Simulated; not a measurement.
# Eu4Se8Sn2, r2SCAN: a self-consistent calculation at fixed positions

Program: an electronic-structure code (development build), plane waves with its own PAW datasets. The cell is a slab in vacuum. It was generated, and needn't be a real material.

## Input

Lengths are in Å, energies in eV and positions fractional. Keys for the starting density, mixing and convergence are left out.

```yaml
crystal:
  lattice:
    - [8.70644, 0.0, 0.0]
    - [-2.64339, 6.620296, 0.0]
    - [0.0, 0.0, 18.455837]
  atoms:
    - { symbol: Eu, position: [0.059723, 0.724783, 0.334157] }
    - { symbol: Eu, position: [0.952186, 0.250768, 0.135606] }
    - { symbol: Eu, position: [0.556742, 0.756424, 0.330617] }
    - { symbol: Eu, position: [0.441838, 0.234386, 0.128915] }
    - { symbol: Se, position: [0.380902, 0.086376, 0.361955] }
    - { symbol: Se, position: [0.631898, 0.935526, 0.159319] }
    - { symbol: Se, position: [0.927367, 0.105369, 0.361443] }
    - { symbol: Se, position: [0.083893, 0.891963, 0.167151] }
    - { symbol: Se, position: [0.263691, 0.523387, 0.043703] }
    - { symbol: Se, position: [0.728953, 0.474194, 0.241475] }
    - { symbol: Sn, position: [0.194177, 0.284291, 0.347089] }
    - { symbol: Sn, position: [0.810361, 0.749038, 0.148124] }
    - { symbol: Se, position: [0.261902, 0.484976, 0.242005] }
    - { symbol: Se, position: [0.777027, 0.541596, 0.034418] }
kpoints:
  mp_grid: { grid: [3, 3, 1], shift: [0.0, 0.5, 0.0] }
magnetization:
  spin_polarized: false
scf:
  occupations: { method: fermi_dirac }
  lower_state_search: standard
hamiltonian:
  pseudopotentials: { kind: paw }
  xc: r2scan
basis:
  ecutwfc: 500
```

## Result

- Free energy: -91004.7441 eV per cell, -6500.3389 eV per atom (its zero depends on the PAW datasets)
- Valence electrons: 224
- Spin: not polarised

Electrons near each atom are the smooth valence density's integral over a sphere (radii in Å: Eu 1.40, Se 1.40, Sn 1.40). The spheres may overlap, only waves up to 11 Å⁻¹ are summed, and the values aren't ionic charges.

| Atom | Electrons |
|---|---|
| Eu 1 | 14.64 |
| Eu 2 | 14.61 |
| Eu 3 | 14.62 |
| Eu 4 | 14.56 |
| Se 5 | 15.03 |
| Se 6 | 15.16 |
| Se 7 | 15.27 |
| Se 8 | 15.28 |
| Se 9 | 14.79 |
| Se 10 | 15.09 |
| Sn 11 | 12.63 |
| Sn 12 | 12.62 |
| Se 13 | 15.18 |
| Se 14 | 14.95 |

Long-wave Fourier components of the smooth valence density, as its integral over the cell times exp(-iG·r), in electrons:

| h k l | d, Å | Re | Im |
|---|---|---|---|
| 0 0 1 | 18.456 | 34.8 | -166 |
| 0 0 2 | 9.228 | -49.6 | -18.9 |
| 1 0 0 | 8.086 | 12.7 | -2.03 |
| 1 0 1 | 7.406 | -1.68 | 8.44 |
| 1 0 -1 | 7.406 | 2.46 | 27.1 |
| 0 1 0 | 6.620 | -12.0 | 0.57 |
| 1 -1 0 | 6.421 | 23.2 | 2.40 |
| 0 1 1 | 6.231 | -27.6 | 3.86 |
| 0 1 -1 | 6.231 | -30.4 | 5.80 |
| 0 0 3 | 6.152 | 19.4 | -31.0 |
| 1 0 2 | 6.081 | 24.1 | 0.49 |
| 1 0 -2 | 6.081 | -27.8 | 0.57 |
| 1 -1 1 | 6.064 | 4.16 | -24.5 |
| 1 -1 -1 | 6.064 | -1.83 | 12.3 |

This state isn't known to be the ground state.
